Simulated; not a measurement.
# Ga2Ca2, r2SCAN: a self-consistent calculation at fixed positions

Program: an electronic-structure code (development build), plane waves with its own PAW datasets. The cell is a known structure type with other elements put in, at an estimated volume, with no exact symmetry. It was generated, and needn't be a real material.

## Input

Lengths are in Å, energies in eV and positions fractional. Keys for the starting density, mixing and convergence are left out.

```yaml
crystal:
  lattice:
    - [4.61090268, -0.0516641, -0.0430031]
    - [2.366188, -5.44726498, 0.01540303]
    - [0.03765778, 0.02749039, -4.0953082]
  atoms:
    - { symbol: Ga, position: [0.34336, 0.2107, 0.788777] }
    - { symbol: Ga, position: [0.522119, 0.877166, 0.239177] }
    - { symbol: Ca, position: [0.127113, 0.741008, 0.722631] }
    - { symbol: Ca, position: [0.831892, 0.298973, 0.301072] }
kpoints:
  mp_grid: { grid: [4, 4, 5], shift: [0.5, 0.5, 0.0] }
magnetization:
  spin_polarized: false
scf:
  occupations: { method: fermi_dirac }
  lower_state_search: "off"
hamiltonian:
  pseudopotentials: { kind: paw }
  xc: r2scan
basis:
  ecutwfc: 500
```

## Result

- Free energy: -11225.6909 eV per cell, -2806.4227 eV per atom (its zero depends on the PAW datasets)
- Energy extrapolated to zero smearing: -11225.6522 eV per cell
- Valence electrons: 46
- k-points at the start of the run: 40
- Spin: not polarised

Electrons near each atom are the smooth valence density's integral over a sphere (radii in Å: Ga 1.40, Ca 1.40). The spheres may overlap, only waves up to 11 Å⁻¹ are summed, and the values aren't ionic charges.

| Atom | Electrons |
|---|---|
| Ga 1 | 12.04 |
| Ga 2 | 12.00 |
| Ca 3 | 8.41 |
| Ca 4 | 8.43 |

Long-wave Fourier components of the smooth valence density, as its integral over the cell times exp(-iG·r), in electrons:

| h k l | d, Å | Re | Im |
|---|---|---|---|
| 0 1 0 | 5.420 | 8.18 | -2.78 |
| 1 1 0 | 4.277 | -9.08 | -2.75 |
| 1 0 0 | 4.208 | -8.02 | -6.33 |
| 0 0 1 | 4.095 | -0.07 | -0.03 |
| 0 1 -1 | 3.289 | -2.75 | 2.19 |
| 0 1 1 | 3.245 | 6.08 | -4.21 |
| 1 1 1 | 2.975 | -20.5 | 0.04 |
| 1 0 1 | 2.968 | 13.7 | 2.76 |
| 1 1 -1 | 2.940 | 11.7 | 1.85 |
| 1 0 -1 | 2.902 | -20.0 | -7.77 |
| 1 2 0 | 2.876 | -9.59 | 1.17 |
| 1 -1 0 | 2.813 | -8.58 | -1.93 |
| 0 2 0 | 2.710 | -16.6 | 6.94 |
| 1 2 1 | 2.354 | -17.7 | 3.85 |

This state isn't known to be the ground state.
